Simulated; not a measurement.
# GeBaGaH, PBE: a self-consistent calculation at fixed positions

Program: an electronic-structure code (development build), plane waves with its own PAW datasets. The cell matches entry 4124015 of the Crystallography Open Database, at 1.004 times its volume per atom.

## Input

Lengths are in Å, energies in eV and positions fractional. Keys for the starting density, mixing and convergence are left out.

```yaml
crystal:
  lattice:
    - [2.169959, 3.758478, 0.0]
    - [-2.169959, 3.758478, 0.0]
    - [0.0, 0.0, 5.196105]
  atoms:
    - { symbol: Ge, position: [0.3333, 0.3334, 0.4437] }
    - { symbol: Ba, position: [0.0, 0.0, 0.0] }
    - { symbol: Ga, position: [0.6667, 0.6666, 0.5432] }
    - { symbol: H, position: [0.6667, 0.6666, 0.873] }
kpoints:
  mp_grid: { grid: [5, 5, 4], shift: [0.0, 0.0, 0.5] }
magnetization:
  spin_polarized: false
scf:
  occupations: { method: fermi_dirac }
  lower_state_search: "off"
hamiltonian:
  pseudopotentials: { kind: paw }
  xc: pbe
basis:
  ecutwfc: 420
```

## Result

- Free energy: -14045.4236 eV per cell, -3511.3559 eV per atom (its zero depends on the PAW datasets)
- Energy extrapolated to zero smearing: -14045.4213 eV per cell
- Valence electrons: 38
- k-points at the start of the run: 30
- Spin: not polarised

Electrons near each atom are the smooth valence density's integral over a sphere (radii in Å: Ge 1.40, Ba 1.40, Ga 1.40, H 0.66). The spheres may overlap, only waves up to 11 Å⁻¹ are summed, and the values aren't ionic charges.

| Atom | Electrons |
|---|---|
| Ge 1 | 12.98 |
| Ba 2 | 7.39 |
| Ga 3 | 12.15 |
| H 4 | 0.68 |

Long-wave Fourier components of the smooth valence density, as its integral over the cell times exp(-iG·r), in electrons:

| h k l | d, Å | Re | Im |
|---|---|---|---|
| 0 0 1 | 5.196 | -15.0 | -0.56 |
| 0 1 0 | 3.759 | -6.15 | 0.00 |
| 1 1 0 | 3.759 | -6.14 | 0.00 |
| 1 0 0 | 3.759 | -6.14 | 0.00 |
| 0 1 1 | 3.045 | 6.70 | 0.97 |
| 0 1 -1 | 3.045 | 17.8 | 0.53 |
| 1 0 1 | 3.045 | 6.69 | 0.97 |
| 1 0 -1 | 3.045 | 17.8 | 0.53 |
| 1 1 1 | 3.045 | 17.8 | -0.53 |
| 1 1 -1 | 3.045 | 6.69 | -0.97 |
| 0 0 2 | 2.598 | 16.2 | 2.07 |
| 1 2 0 | 2.170 | 17.0 | 0.00 |
| 1 -1 0 | 2.170 | 17.0 | 0.00 |
| 2 1 0 | 2.170 | 17.0 | 0.00 |

This state isn't known to be the ground state.
